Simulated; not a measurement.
# NaF11Zr2Pd, PBE: a self-consistent calculation at fixed positions

Program: an electronic-structure code (development build), plane waves with its own PAW datasets. The cell is a slab in vacuum. It was generated, and needn't be a real material.

## Input

Lengths are in Å, energies in eV and positions fractional. Keys for the starting density, mixing and convergence are left out.

```yaml
crystal:
  lattice:
    - [7.975062, 0.0, 0.0]
    - [3.698145, 8.355451, 0.0]
    - [0.0, 0.0, 14.193102]
  atoms:
    - { symbol: Na, position: [0.428357, 0.573949, 0.201553] }
    - { symbol: F, position: [0.045197, 0.314295, 0.205347] }
    - { symbol: F, position: [0.830334, 0.841965, 0.208144] }
    - { symbol: F, position: [0.427012, 0.08976, 0.201483] }
    - { symbol: F, position: [0.637313, 0.062238, 0.060798] }
    - { symbol: F, position: [0.738705, 0.589914, 0.107729] }
    - { symbol: Zr, position: [0.172219, 0.084947, 0.198883] }
    - { symbol: Zr, position: [0.715265, 0.083851, 0.204419] }
    - { symbol: Pd, position: [0.946369, 0.576952, 0.201312] }
    - { symbol: F, position: [0.939448, 0.079598, 0.130722] }
    - { symbol: F, position: [0.419097, 0.578316, 0.032973] }
    - { symbol: F, position: [0.218471, 0.084388, 0.062012] }
    - { symbol: F, position: [0.121686, 0.577067, 0.092656] }
    - { symbol: F, position: [0.273036, 0.845715, 0.195163] }
    - { symbol: F, position: [0.607423, 0.303131, 0.206933] }
kpoints:
  mp_grid: { grid: [3, 2, 1], shift: [0.0, 0.0, 0.0] }
magnetization:
  spin_polarized: false
scf:
  occupations: { method: fermi_dirac }
  lower_state_search: "off"
hamiltonian:
  pseudopotentials: { kind: paw }
  xc: pbe
basis:
  ecutwfc: 420
```

## Result

- Free energy: -25722.0779 eV per cell, -1714.8052 eV per atom (its zero depends on the PAW datasets)
- Energy extrapolated to zero smearing: -25721.8867 eV per cell
- Valence electrons: 128
- k-points at the start of the run: 4
- Spin: not polarised

Electrons near each atom are the smooth valence density's integral over a sphere (radii in Å: Na 1.40, F 0.96, Zr 1.40, Pd 1.40). The spheres may overlap, only waves up to 11 Å⁻¹ are summed, and the values aren't ionic charges.

| Atom | Electrons |
|---|---|
| Na 1 | 8.20 |
| F 2 | 6.74 |
| F 3 | 6.70 |
| F 4 | 6.72 |
| F 5 | 6.58 |
| F 6 | 6.55 |
| Zr 7 | 10.43 |
| Zr 8 | 10.35 |
| Pd 9 | 16.96 |
| F 10 | 6.72 |
| F 11 | 6.46 |
| F 12 | 6.64 |
| F 13 | 6.53 |
| F 14 | 6.70 |
| F 15 | 6.78 |

Long-wave Fourier components of the smooth valence density, as its integral over the cell times exp(-iG·r), in electrons:

| h k l | d, Å | Re | Im |
|---|---|---|---|
| 0 0 1 | 14.193 | 61.3 | -99.5 |
| 0 1 0 | 8.355 | 4.14 | -2.96 |
| 1 0 0 | 7.293 | 9.69 | 1.10 |
| 0 1 1 | 7.200 | -2.40 | -4.08 |
| 0 1 -1 | 7.200 | 4.59 | 4.32 |
| 1 1 0 | 7.099 | -5.11 | 2.05 |
| 0 0 2 | 7.097 | -44.4 | -76.3 |
| 1 0 1 | 6.487 | 5.13 | -14.1 |
| 1 0 -1 | 6.487 | -2.23 | 10.0 |
| 1 1 1 | 6.349 | 1.97 | 7.29 |
| 1 1 -1 | 6.349 | -1.05 | -6.68 |
| 0 1 2 | 5.409 | -4.07 | 1.13 |
| 0 1 -2 | 5.409 | -2.17 | 6.62 |
| 1 0 2 | 5.086 | -10.5 | -15.6 |

This state isn't known to be the ground state.
